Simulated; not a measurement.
# F2LaNi2, r2SCAN +U: a self-consistent calculation at fixed positions

Program: an electronic-structure code (development build), plane waves with its own PAW datasets. The cell is a known structure type with other elements put in, at an estimated volume. It was generated, and needn't be a real material.

## Input

Lengths are in Å, energies in eV and positions fractional. Keys for the starting density, mixing and convergence are left out.

```yaml
crystal:
  lattice:
    - [0.0, 3.795972, 0.0]
    - [3.795972, 0.0, 0.0]
    - [1.897986, 1.897986, -4.562366]
  atoms:
    - { symbol: F, position: [0.376, 0.376, 0.248] }
    - { symbol: F, position: [0.624, 0.624, 0.752] }
    - { symbol: La, position: [0.0, 0.0, 0.0] }
    - { symbol: Ni, position: [0.75, 0.25, 0.5] }
    - { symbol: Ni, position: [0.25, 0.75, 0.5] }
kpoints:
  mp_grid: { grid: [5, 5, 4], shift: [0.5, 0.5, 0.5] }
magnetization:
  spin_polarized: false
scf:
  occupations: { method: fermi_dirac }
  lower_state_search: "off"
hamiltonian:
  pseudopotentials: { kind: paw }
  xc: r2scan
  hubbard:
    projectors: all-electron-ortho-atomic
    sites: [{ species: Ni, l: d, u_eff: 1.5 }]
basis:
  ecutwfc: 500
```

## Result

- Free energy: -19572.4223 eV per cell, -3914.4845 eV per atom (its zero depends on the PAW datasets)
- Energy extrapolated to zero smearing: -19572.3757 eV per cell
- Valence electrons: 61
- k-points at the start of the run: 30
- Spin: not polarised

Electrons near each atom are the smooth valence density's integral over a sphere (radii in Å: F 0.96, La 1.40, Ni 1.38). The spheres may overlap, only waves up to 11 Å⁻¹ are summed, and the values aren't ionic charges.

| Atom | Electrons |
|---|---|
| F 1 | 6.74 |
| F 2 | 6.74 |
| La 3 | 8.31 |
| Ni 4 | 17.68 |
| Ni 5 | 17.68 |

Eigenvalues of the Hubbard occupation matrices (for one spin):

- Ni 4 3d: 0.87 0.87 0.92 0.92 0.92
- Ni 5 3d: 0.87 0.87 0.92 0.92 0.92

Long-wave Fourier components of the smooth valence density, as its integral over the cell times exp(-iG·r), in electrons:

| h k l | d, Å | Re | Im |
|---|---|---|---|
| 0 0 1 | 4.562 | -24.8 | 0.00 |
| 0 1 0 | 3.505 | -3.19 | 0.00 |
| 0 1 1 | 3.505 | -3.19 | 0.00 |
| 1 0 0 | 3.505 | -3.19 | 0.00 |
| 1 0 1 | 3.505 | -3.19 | 0.00 |
| 1 1 1 | 2.684 | -12.4 | 0.00 |
| 1 -1 0 | 2.684 | -12.4 | 0.00 |
| 0 1 2 | 2.374 | 8.75 | 0.00 |
| 0 1 -1 | 2.374 | 8.75 | 0.00 |
| 1 0 2 | 2.374 | 8.75 | 0.00 |
| 1 0 -1 | 2.374 | 8.75 | 0.00 |
| 1 1 0 | 2.313 | 26.1 | 0.00 |
| 1 1 2 | 2.313 | 26.1 | 0.00 |
| 1 -1 1 | 2.313 | 26.1 | 0.00 |

This state isn't known to be the ground state.
